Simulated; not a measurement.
# LuPd, a composed functional: a self-consistent calculation at fixed positions

Program: an electronic-structure code (development build), plane waves with its own PAW datasets. The cell matches entry 1538201 of the Crystallography Open Database, at 1.045 times its volume per atom.

## Input

Lengths are in Å, energies in eV and positions fractional. Keys for the starting density, mixing and convergence are left out.

```yaml
crystal:
  lattice:
    - [3.46582303, 0.0, 0.0]
    - [0.0, 3.46582303, 0.0]
    - [0.0, 0.0, 3.46582303]
  atoms:
    - { symbol: Lu, position: [0.0, 0.0, 0.0] }
    - { symbol: Pd, position: [0.5, 0.5, 0.5] }
kpoints:
  mp_grid: { grid: [5, 5, 5], shift: [0.5, 0.5, 0.5] }
magnetization:
  spin_polarized: false
scf:
  occupations: { method: fermi_dirac, width: 0.1141 }
  lower_state_search: "off"
hamiltonian:
  pseudopotentials: { kind: paw }
  xc:
    exchange: { pbe: { weight: 1.0, kappa: 1.163, mu: 0.1873 } }
    correlation: lda
basis:
  ecutwfc: 420
```

## Result

- Free energy: -21782.3732 eV per cell, -10891.1866 eV per atom (its zero depends on the PAW datasets)
- Energy extrapolated to zero smearing: -21782.3695 eV per cell
- Valence electrons: 43
- k-points at the start of the run: 10
- Spin: not polarised

Electrons near each atom are the smooth valence density's integral over a sphere (radii in Å: Lu 1.40, Pd 1.40). The spheres may overlap, only waves up to 11 Å⁻¹ are summed, and the values aren't ionic charges.

| Atom | Electrons |
|---|---|
| Lu 1 | 22.87 |
| Pd 2 | 17.35 |

Long-wave Fourier components of the smooth valence density, as its integral over the cell times exp(-iG·r), in electrons:

| h k l | d, Å | Re | Im |
|---|---|---|---|
| 0 0 1 | 3.466 | 5.55 | 0.00 |
| 0 1 0 | 3.466 | 5.55 | 0.00 |
| 1 0 0 | 3.466 | 5.55 | 0.00 |
| 0 1 1 | 2.451 | 24.6 | 0.00 |
| 0 1 -1 | 2.451 | 24.6 | 0.00 |
| 1 0 1 | 2.451 | 24.6 | 0.00 |
| 1 0 -1 | 2.451 | 24.6 | 0.00 |
| 1 1 0 | 2.451 | 24.6 | 0.00 |
| 1 -1 0 | 2.451 | 24.6 | 0.00 |
| 1 1 1 | 2.001 | 5.30 | 0.00 |
| 1 1 -1 | 2.001 | 5.30 | 0.00 |
| 1 -1 1 | 2.001 | 5.30 | 0.00 |
| 1 -1 -1 | 2.001 | 5.30 | 0.00 |
| 0 0 2 | 1.733 | 16.4 | 0.00 |

This state isn't known to be the ground state.
